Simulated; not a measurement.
# RuSr2H6, LC-ωPBE: a self-consistent calculation at fixed positions

Program: an electronic-structure code (development build), plane waves with its own PAW datasets. The cell is strained, with displaced atoms. It was generated, and needn't be a real material.

## Input

Lengths are in Å, energies in eV and positions fractional. Keys for the starting density, mixing and convergence are left out.

```yaml
crystal:
  lattice:
    - [-0.047057, 3.83364, 3.827776]
    - [3.749362, 0.019476, 3.761243]
    - [3.730783, 3.748527, 0.038056]
  atoms:
    - { symbol: Ru, position: [0.006892, 0.028602, 0.010633] }
    - { symbol: Sr, position: [0.214462, 0.269675, 0.247418] }
    - { symbol: Sr, position: [0.74992, 0.775773, 0.754441] }
    - { symbol: H, position: [0.778992, 0.226015, 0.221612] }
    - { symbol: H, position: [0.179602, 0.799893, 0.210589] }
    - { symbol: H, position: [0.231933, 0.747341, 0.80881] }
    - { symbol: H, position: [0.767135, 0.195542, 0.822882] }
    - { symbol: H, position: [0.278911, 0.184074, 0.753653] }
    - { symbol: H, position: [0.787011, 0.738791, 0.256003] }
kpoints:
  mp_grid: { grid: [2, 3, 3], shift: [0, 0, 0] }
magnetization:
  spin_polarized: false
scf:
  occupations: { method: fermi_dirac }
hamiltonian:
  pseudopotentials: { kind: paw }
  xc: lc_wpbe
basis:
  ecutwfc: 420
```

## Result

The hybrid ran on the mesh above. Its free energy and density were then corrected to a 4×4×4 mesh, by adding the change that a PBE run showed between the two meshes.

- Free energy: -13066.7834 eV per cell, -1451.8648 eV per atom (its zero depends on the PAW datasets)
- Valence electrons: 42
- k-points at the start of the run: 10
- Spin: not polarised

Electrons near each atom are the smooth valence density's integral over a sphere (radii in Å: Ru 1.40, Sr 1.40, H 0.66). The spheres may overlap, only waves up to 11 Å⁻¹ are summed, and the values aren't ionic charges.

| Atom | Electrons |
|---|---|
| Ru 1 | 15.98 |
| Sr 2 | 8.03 |
| Sr 3 | 8.01 |
| H 4 | 0.78 |
| H 5 | 0.88 |
| H 6 | 0.67 |
| H 7 | 0.73 |
| H 8 | 0.72 |
| H 9 | 0.65 |

Long-wave Fourier components of the smooth valence density, as its integral over the cell times exp(-iG·r), in electrons:

| h k l | d, Å | Re | Im |
|---|---|---|---|
| 1 0 0 | 4.434 | 14.9 | -0.34 |
| 1 1 1 | 4.360 | 11.2 | -3.51 |
| 0 1 0 | 4.331 | 13.5 | -2.23 |
| 0 0 1 | 4.303 | 13.8 | -0.92 |
| 1 0 1 | 3.780 | 1.90 | -3.24 |
| 1 1 0 | 3.774 | 1.38 | -1.99 |
| 0 1 1 | 3.763 | 1.39 | -0.98 |
| 2 1 1 | 2.708 | 14.9 | -2.41 |
| 1 -1 0 | 2.690 | 15.1 | 2.62 |
| 1 0 -1 | 2.675 | 15.3 | 1.65 |
| 1 2 1 | 2.655 | 14.0 | -5.51 |
| 1 1 2 | 2.644 | 14.6 | -3.16 |
| 0 1 -1 | 2.635 | 15.1 | -2.22 |
| 2 0 1 | 2.308 | 4.65 | -1.66 |

This state isn't known to be the ground state.
